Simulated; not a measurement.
# Te2O4Dy4, PBE: a self-consistent calculation at fixed positions

Program: an electronic-structure code (development build), plane waves with its own PAW datasets. The cell is strained, with displaced atoms. It was generated, and needn't be a real material.

## Input

Lengths are in Å, energies in eV and positions fractional. Keys for the starting density, mixing and convergence are left out.

```yaml
crystal:
  lattice:
    - [-0.007859, 7.924849, -0.02458]
    - [3.978774, -0.003929, -0.006275]
    - [1.997341, 1.998674, -6.335522]
  atoms:
    - { symbol: Te, position: [0.004407, 0.99222, 0.000595] }
    - { symbol: Te, position: [0.511995, 0.998038, 0.990163] }
    - { symbol: O, position: [0.130678, 0.74855, 0.490474] }
    - { symbol: O, position: [0.626228, 0.754317, 0.500642] }
    - { symbol: O, position: [0.364741, 0.263097, 0.497214] }
    - { symbol: O, position: [0.880777, 0.258431, 0.500649] }
    - { symbol: Dy, position: [0.168203, 0.336553, 0.334132] }
    - { symbol: Dy, position: [0.673472, 0.340505, 0.326937] }
    - { symbol: Dy, position: [0.331555, 0.658873, 0.67522] }
    - { symbol: Dy, position: [0.836422, 0.656986, 0.685178] }
kpoints:
  mp_grid: { grid: [3, 5, 3], shift: [0.5, 0.5, 0.5] }
magnetization:
  spin_polarized: false
scf:
  occupations: { method: fermi_dirac }
  lower_state_search: "off"
hamiltonian:
  pseudopotentials: { kind: paw }
  xc: pbe
basis:
  ecutwfc: 420
```

## Result

- Free energy: -58653.2821 eV per cell, -5865.3282 eV per atom (its zero depends on the PAW datasets)
- Energy extrapolated to zero smearing: -58651.8509 eV per cell
- Valence electrons: 136
- k-points at the start of the run: 23
- Spin: not polarised

Electrons near each atom are the smooth valence density's integral over a sphere (radii in Å: Te 1.40, O 0.95, Dy 1.40). The spheres may overlap, only waves up to 11 Å⁻¹ are summed, and the values aren't ionic charges.

| Atom | Electrons |
|---|---|
| Te 1 | 14.12 |
| Te 2 | 14.11 |
| O 3 | 5.71 |
| O 4 | 5.68 |
| O 5 | 5.70 |
| O 6 | 5.69 |
| Dy 7 | 18.07 |
| Dy 8 | 17.91 |
| Dy 9 | 17.94 |
| Dy 10 | 17.90 |

Long-wave Fourier components of the smooth valence density, as its integral over the cell times exp(-iG·r), in electrons:

| h k l | d, Å | Re | Im |
|---|---|---|---|
| 1 0 0 | 7.549 | 1.35 | 0.18 |
| 0 0 1 | 6.326 | -26.8 | 1.49 |
| 1 0 1 | 5.793 | -0.51 | 1.89 |
| 1 0 -1 | 4.253 | -0.43 | 2.92 |
| 0 1 1 | 3.799 | -6.14 | 2.02 |
| 0 1 0 | 3.792 | -9.34 | 0.38 |
| 2 0 1 | 3.788 | -7.46 | 0.39 |
| 2 0 0 | 3.775 | -8.49 | -1.45 |
| 1 -1 0 | 3.524 | -0.42 | 0.64 |
| 1 1 1 | 3.521 | -0.56 | -0.17 |
| 1 0 2 | 3.297 | -0.46 | -2.06 |
| 1 -1 -1 | 3.279 | 0.16 | -1.07 |
| 1 1 0 | 3.268 | -0.33 | 0.12 |
| 0 0 2 | 3.163 | 7.62 | 3.91 |

This state isn't known to be the ground state.
